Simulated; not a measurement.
# Lu4Br4O4, r2SCAN: a self-consistent calculation at fixed positions

Program: an electronic-structure code (development build), plane waves with its own PAW datasets. The cell is a slab in vacuum. It was generated, and needn't be a real material.

## Input

Lengths are in Å, energies in eV and positions fractional. Keys for the starting density, mixing and convergence are left out.

```yaml
crystal:
  lattice:
    - [3.812174, 0.0, 0.0]
    - [-0.208613, -3.901256, 0.0]
    - [0.0, 0.0, 32.61967832]
  atoms:
    - { symbol: Lu, position: [0.75353, 0.717759, 0.2605789] }
    - { symbol: Lu, position: [0.883886, 0.793278, 0.52701737] }
    - { symbol: Lu, position: [0.268875, 0.272613, 0.33087865] }
    - { symbol: Lu, position: [0.391691, 0.303289, 0.59780937] }
    - { symbol: Br, position: [0.343856, 0.272076, 0.47266805] }
    - { symbol: Br, position: [0.454781, 0.298424, 0.7394211] }
    - { symbol: Br, position: [0.846687, 0.781107, 0.38143384] }
    - { symbol: Br, position: [0.928458, 0.805095, 0.64835329] }
    - { symbol: O, position: [0.262458, 0.762967, 0.2970712] }
    - { symbol: O, position: [0.392145, 0.790974, 0.55378601] }
    - { symbol: O, position: [0.78668, 0.227985, 0.29850201] }
    - { symbol: O, position: [0.90789, 0.264166, 0.55915915] }
kpoints:
  mp_grid: { grid: [5, 5, 1], shift: [0.0, 0.5, 0.0] }
magnetization:
  spin_polarized: false
scf:
  occupations: { method: fermi_dirac }
  lower_state_search: "off"
hamiltonian:
  pseudopotentials: { kind: paw }
  xc: r2scan
efield:
  axis: 3
  dipole_correction: true
basis:
  ecutwfc: 500
```

## Result

- Free energy: -72441.3051 eV per cell, -6036.7754 eV per atom (its zero depends on the PAW datasets)
- Energy extrapolated to zero smearing: -72441.2302 eV per cell
- Valence electrons: 152
- k-points at the start of the run: 13
- Spin: not polarised

Electrons near each atom are the smooth valence density's integral over a sphere (radii in Å: Lu 1.40, Br 1.40, O 0.95). The spheres may overlap, only waves up to 11 Å⁻¹ are summed, and the values aren't ionic charges.

| Atom | Electrons |
|---|---|
| Lu 1 | 22.80 |
| Lu 2 | 23.11 |
| Lu 3 | 22.95 |
| Lu 4 | 22.72 |
| Br 5 | 6.11 |
| Br 6 | 5.73 |
| Br 7 | 6.10 |
| Br 8 | 6.09 |
| O 9 | 5.77 |
| O 10 | 5.80 |
| O 11 | 5.78 |
| O 12 | 5.78 |

Long-wave Fourier components of the smooth valence density, as the integral over the cell of the density times exp(-iG·r), in electrons:

| h k l | d, Å | Re | Im |
|---|---|---|---|
| 0 0 1 | 32.620 | -90.0 | -28.7 |
| 0 0 2 | 16.310 | -8.34 | -6.48 |
| 0 0 3 | 10.873 | 23.4 | 64.4 |
| 0 0 4 | 8.155 | 17.7 | -68.7 |
| 0 0 5 | 6.524 | -22.3 | 24.7 |
| 0 0 6 | 5.437 | -8.08 | 5.42 |
| 0 0 7 | 4.660 | 13.1 | -2.59 |
| 0 0 8 | 4.077 | 5.48 | -3.44 |
| 0 1 0 | 3.901 | -5.35 | 0.03 |
| 0 1 1 | 3.874 | 12.3 | 5.84 |
| 0 1 -1 | 3.874 | -12.8 | 1.54 |
| 1 0 0 | 3.807 | -1.38 | 0.85 |
| 0 1 2 | 3.794 | 11.1 | 2.89 |
| 0 1 -2 | 3.794 | 5.11 | 1.00 |

This state isn't known to be the ground state.
